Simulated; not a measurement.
# Nb2Se8O2Zr4, PBE: a self-consistent calculation at fixed positions

Program: an electronic-structure code (development build), plane waves with its own PAW datasets. The cell is disordered. It was generated, and needn't be a real material.

## Input

Lengths are in Å, energies in eV and positions fractional. Keys for the starting density, mixing and convergence are left out.

```yaml
crystal:
  lattice:
    - [6.741525, -0.132831, 0.071747]
    - [-1.213802, 7.564751, -1.580186]
    - [0.168371, -1.114682, 8.240083]
  atoms:
    - { symbol: Nb, position: [0.984584, 0.754647, 0.988641] }
    - { symbol: Nb, position: [0.536562, 0.135506, 0.676356] }
    - { symbol: Se, position: [0.106199, 0.483357, 0.343799] }
    - { symbol: Se, position: [0.812299, 0.366972, 0.973338] }
    - { symbol: Se, position: [0.252101, 0.15242, 0.984801] }
    - { symbol: Se, position: [0.765481, 0.86299, 0.357113] }
    - { symbol: Se, position: [0.742068, 0.94056, 0.839483] }
    - { symbol: Se, position: [0.656669, 0.054137, 0.170435] }
    - { symbol: Se, position: [0.175352, 0.784303, 0.65972] }
    - { symbol: Se, position: [0.890016, 0.480667, 0.641885] }
    - { symbol: O, position: [0.843225, 0.643091, 0.462102] }
    - { symbol: O, position: [0.512606, 0.600531, 0.231491] }
    - { symbol: Zr, position: [0.491545, 0.581226, 0.865041] }
    - { symbol: Zr, position: [0.28576, 0.868517, 0.321068] }
    - { symbol: Zr, position: [0.043224, 0.14322, 0.652882] }
    - { symbol: Zr, position: [0.499927, 0.381794, 0.42374] }
kpoints:
  mp_grid: { grid: [3, 3, 3], shift: [0.5, 0.0, 0.5] }
magnetization:
  spin_polarized: false
scf:
  occupations: { method: methfessel_paxton, width: 0.0439 }
  lower_state_search: "off"
hamiltonian:
  pseudopotentials: { kind: paw }
  xc: pbe
basis:
  ecutwfc: 420
```

## Result

- Free energy: -70720.2990 eV per cell, -4420.0187 eV per atom (its zero depends on the PAW datasets)
- Energy extrapolated to zero smearing: -70720.2989 eV per cell
- Valence electrons: 214
- k-points at the start of the run: 14
- Spin: not polarised

Electrons near each atom are the smooth valence density's integral over a sphere (radii in Å: Nb 1.40, Se 1.40, O 0.95, Zr 1.40). The spheres may overlap, only waves up to 11 Å⁻¹ are summed, and the values aren't ionic charges.

| Atom | Electrons |
|---|---|
| Nb 1 | 10.87 |
| Nb 2 | 10.90 |
| Se 3 | 14.70 |
| Se 4 | 14.75 |
| Se 5 | 14.72 |
| Se 6 | 14.71 |
| Se 7 | 14.92 |
| Se 8 | 14.84 |
| Se 9 | 14.79 |
| Se 10 | 14.85 |
| O 11 | 5.41 |
| O 12 | 5.37 |
| Zr 13 | 9.62 |
| Zr 14 | 9.66 |
| Zr 15 | 9.69 |
| Zr 16 | 9.58 |

Long-wave Fourier components of the smooth valence density, as its integral over the cell times exp(-iG·r), in electrons:

| h k l | d, Å | Re | Im |
|---|---|---|---|
| 0 0 1 | 7.840 | -1.68 | 9.84 |
| 0 1 0 | 7.262 | 6.19 | 7.84 |
| 1 0 0 | 6.635 | 12.3 | 23.1 |
| 0 1 -1 | 6.516 | 8.02 | -15.8 |
| 1 -1 0 | 5.392 | -16.3 | -8.98 |
| 1 0 -1 | 5.134 | -5.61 | -3.91 |
| 1 0 1 | 4.998 | -8.44 | 22.5 |
| 1 -1 1 | 4.997 | 26.8 | -0.07 |
| 0 1 1 | 4.617 | 22.3 | -11.4 |
| 1 1 0 | 4.520 | -15.3 | 16.8 |
| 1 1 -1 | 4.364 | -11.8 | -19.3 |
| 0 1 -2 | 4.059 | 1.20 | -5.90 |
| 1 -1 -1 | 4.039 | -9.25 | 5.86 |
| 0 0 2 | 3.920 | -4.60 | 15.1 |

This state isn't known to be the ground state.
